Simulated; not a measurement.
# B4P2Fe10, r2SCAN: a self-consistent calculation at fixed positions

Program: an electronic-structure code (development build), plane waves with its own PAW datasets. The cell matches entry 1510698 of the Crystallography Open Database, at 1.016 times its volume per atom.

## Input

Lengths are in Å, energies in eV and positions fractional. Keys for the starting density, mixing and convergence are left out.

```yaml
crystal:
  lattice:
    - [0.0, 5.510331, 0.0]
    - [5.510331, 0.0, 0.0]
    - [2.755166, 2.755166, -5.192698]
  atoms:
    - { symbol: B, position: [0.875, 0.375, 0.0] }
    - { symbol: B, position: [0.375, 0.125, 0.0] }
    - { symbol: B, position: [0.125, 0.625, 0.0] }
    - { symbol: B, position: [0.625, 0.875, 0.0] }
    - { symbol: P, position: [0.25, 0.25, 0.5] }
    - { symbol: P, position: [0.75, 0.75, 0.5] }
    - { symbol: Fe, position: [0.0, 0.0, 0.0] }
    - { symbol: Fe, position: [0.5, 0.5, 0.0] }
    - { symbol: Fe, position: [0.809, 0.309, 0.72] }
    - { symbol: Fe, position: [0.309, 0.471, 0.72] }
    - { symbol: Fe, position: [0.471, 0.971, 0.72] }
    - { symbol: Fe, position: [0.971, 0.809, 0.72] }
    - { symbol: Fe, position: [0.691, 0.529, 0.28] }
    - { symbol: Fe, position: [0.191, 0.691, 0.28] }
    - { symbol: Fe, position: [0.029, 0.191, 0.28] }
    - { symbol: Fe, position: [0.529, 0.029, 0.28] }
kpoints:
  mp_grid: { grid: [4, 4, 4], shift: [0.0, 0.0, 0.5] }
magnetization:
  spin_polarized: false
scf:
  occupations: { method: fermi_dirac }
  lower_state_search: "off"
hamiltonian:
  pseudopotentials: { kind: paw }
  xc: r2scan
basis:
  ecutwfc: 500
```

## Result

- Free energy: -47002.1952 eV per cell, -2937.6372 eV per atom (its zero depends on the PAW datasets)
- Energy extrapolated to zero smearing: -47001.8492 eV per cell
- Valence electrons: 182
- k-points at the start of the run: 11
- Spin: not polarised

Electrons near each atom are the smooth valence density's integral over a sphere (radii in Å: B 1.15, P 1.39, Fe 1.40). The spheres may overlap, only waves up to 11 Å⁻¹ are summed, and the values aren't ionic charges.

| Atom | Electrons |
|---|---|
| B 1 | 3.13 |
| B 2 | 3.13 |
| B 3 | 3.13 |
| B 4 | 3.13 |
| P 5 | 5.28 |
| P 6 | 5.28 |
| Fe 7 | 16.49 |
| Fe 8 | 16.49 |
| Fe 9 | 16.23 |
| Fe 10 | 16.23 |
| Fe 11 | 16.23 |
| Fe 12 | 16.23 |
| Fe 13 | 16.23 |
| Fe 14 | 16.23 |
| Fe 15 | 16.23 |
| Fe 16 | 16.23 |

Long-wave Fourier components of the smooth valence density, as its integral over the cell times exp(-iG·r), in electrons:

| h k l | d, Å | Re | Im |
|---|---|---|---|
| 0 0 1 | 5.193 | 9.31 | 0.00 |
| 1 1 1 | 3.896 | 2.98 | 0.00 |
| 1 -1 0 | 3.896 | 2.98 | 0.00 |
| 1 1 0 | 3.117 | 21.0 | 0.00 |
| 1 1 2 | 3.117 | 21.0 | 0.00 |
| 1 -1 1 | 3.117 | 21.0 | 0.00 |
| 1 -1 -1 | 3.117 | 21.0 | 0.00 |
| 0 2 1 | 2.755 | -21.2 | 0.00 |
| 2 0 1 | 2.755 | -21.2 | 0.00 |
| 0 0 2 | 2.596 | -50.4 | 0.00 |
| 0 2 0 | 2.434 | 25.8 | 0.00 |
| 0 2 2 | 2.434 | 25.8 | 0.00 |
| 2 0 0 | 2.434 | 25.8 | 0.00 |
| 2 0 2 | 2.434 | 25.8 | 0.00 |

This state isn't known to be the ground state.
